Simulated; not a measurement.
# Br4Be2, Hartree-Fock: a self-consistent calculation at fixed positions

Program: an electronic-structure code (development build), plane waves with its own PAW datasets. The cell is a known structure type with other elements put in, at an estimated volume. It was generated, and needn't be a real material.

## Input

Lengths are in Å, energies in eV and positions fractional. Keys for the starting density, mixing and convergence are left out.

```yaml
crystal:
  lattice:
    - [0.0, 0.0, 5.560944]
    - [5.62265, 0.0, 0.0]
    - [2.811325, 5.216776, -2.780472]
  atoms:
    - { symbol: Br, position: [0.11171, 0.09529, 0.22342] }
    - { symbol: Br, position: [0.88829, 0.90471, 0.77658] }
    - { symbol: Br, position: [0.38829, 0.31871, 0.77658] }
    - { symbol: Br, position: [0.61171, 0.68129, 0.22342] }
    - { symbol: Be, position: [0.25, 0.0, 0.0] }
    - { symbol: Be, position: [0.75, 0.0, 0.0] }
kpoints:
  mp_grid: { grid: [2, 2, 2], shift: [0, 0, 0] }
magnetization:
  spin_polarized: false
scf:
  occupations: { method: fermi_dirac }
hamiltonian:
  pseudopotentials: { kind: paw }
  xc: hf
basis:
  ecutwfc: 420
```

## Result

The hybrid ran on the mesh above. Its free energy and density were then corrected to a 4×4×4 mesh, by adding the change that a PBE run showed between the two meshes.

- Free energy: -11163.1361 eV per cell, -1860.5227 eV per atom (its zero depends on the PAW datasets)
- Valence electrons: 32
- k-points at the start of the run: 5
- Spin: not polarised

Electrons near each atom are the smooth valence density's integral over a sphere (radii in Å: Br 1.40, Be 1.31). The spheres may overlap, only waves up to 11 Å⁻¹ are summed, and the values aren't ionic charges.

| Atom | Electrons |
|---|---|
| Br 1 | 6.26 |
| Br 2 | 6.26 |
| Br 3 | 6.26 |
| Br 4 | 6.26 |
| Be 5 | 2.29 |
| Be 6 | 2.29 |

Long-wave Fourier components of the smooth valence density, as its integral over the cell times exp(-iG·r), in electrons:

| h k l | d, Å | Re | Im |
|---|---|---|---|
| 0 0 1 | 5.217 | 5.87 | 0.00 |
| 0 1 0 | 4.950 | 6.32 | 0.00 |
| 0 1 1 | 4.950 | 6.32 | 0.00 |
| 1 1 1 | 3.151 | -11.9 | 0.00 |
| 1 1 -1 | 3.151 | 11.9 | 0.00 |
| 1 -1 0 | 3.151 | 11.9 | 0.00 |
| 1 -1 -2 | 3.151 | -11.9 | 0.00 |
| 0 1 2 | 2.958 | -0.78 | 0.00 |
| 0 1 -1 | 2.958 | -0.78 | 0.00 |
| 0 2 1 | 2.811 | -7.59 | 0.00 |
| 2 0 -1 | 2.780 | 9.30 | 0.00 |
| 0 0 2 | 2.608 | -7.14 | 0.00 |
| 0 2 0 | 2.475 | -0.70 | 0.00 |
| 0 2 2 | 2.475 | -0.70 | 0.00 |

This state isn't known to be the ground state.
